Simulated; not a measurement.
# EuGe2, r2SCAN: a self-consistent calculation at fixed positions

Program: an electronic-structure code (development build), plane waves with its own PAW datasets. The cell is a known structure type with other elements put in, at an estimated volume. It was generated, and needn't be a real material.

## Input

Lengths are in Å, energies in eV and positions fractional. Keys for the starting density, mixing and convergence are left out.

```yaml
crystal:
  lattice:
    - [4.172317, 0.0, 0.0]
    - [-2.086158, 3.613334, 0.0]
    - [0.0, 0.0, 5.250979]
  atoms:
    - { symbol: Eu, position: [0.0, 0.0, 0.0] }
    - { symbol: Ge, position: [0.3333, 0.6667, 0.406] }
    - { symbol: Ge, position: [0.6667, 0.3333, 0.594] }
kpoints:
  mp_grid: { grid: [5, 5, 4], shift: [0.0, 0.0, 0.0] }
magnetization:
  spin_polarized: false
scf:
  occupations: { method: fermi_dirac, width: 0.0164 }
  lower_state_search: standard
hamiltonian:
  pseudopotentials: { kind: paw }
  xc: r2scan
basis:
  ecutwfc: 500
```

## Result

- Free energy: -17380.0206 eV per cell, -5793.3402 eV per atom (its zero depends on the PAW datasets)
- Energy extrapolated to zero smearing: -17380.0129 eV per cell
- Valence electrons: 45
- k-points at the start of the run: 51 (the crystal's symmetry wasn't imposed)
- Spin: not polarised

Electrons near each atom are the smooth valence density's integral over a sphere (radii in Å: Eu 1.40, Ge 1.40). The spheres may overlap, only waves up to 11 Å⁻¹ are summed, and the values aren't ionic charges.

| Atom | Electrons |
|---|---|
| Eu 1 | 14.68 |
| Ge 2 | 13.01 |
| Ge 3 | 13.01 |

Long-wave Fourier components of the smooth valence density, as its integral over the cell times exp(-iG·r), in electrons:

| h k l | d, Å | Re | Im |
|---|---|---|---|
| 0 0 1 | 5.251 | -6.62 | 0.00 |
| 0 1 0 | 3.613 | 0.40 | 0.00 |
| 1 0 0 | 3.613 | 0.40 | 0.00 |
| 1 -1 0 | 3.613 | 0.39 | 0.00 |
| 0 1 1 | 2.977 | 26.9 | 0.00 |
| 0 1 -1 | 2.977 | 8.19 | 0.00 |
| 1 0 1 | 2.977 | 8.19 | 0.00 |
| 1 0 -1 | 2.977 | 26.9 | 0.00 |
| 1 -1 1 | 2.977 | 26.9 | 0.00 |
| 1 -1 -1 | 2.977 | 8.20 | 0.00 |
| 0 0 2 | 2.626 | 15.2 | 0.00 |
| 0 1 2 | 2.124 | -8.37 | 0.00 |
| 0 1 -2 | 2.124 | 15.9 | 0.00 |
| 1 0 2 | 2.124 | 15.9 | 0.00 |

This state isn't known to be the ground state.
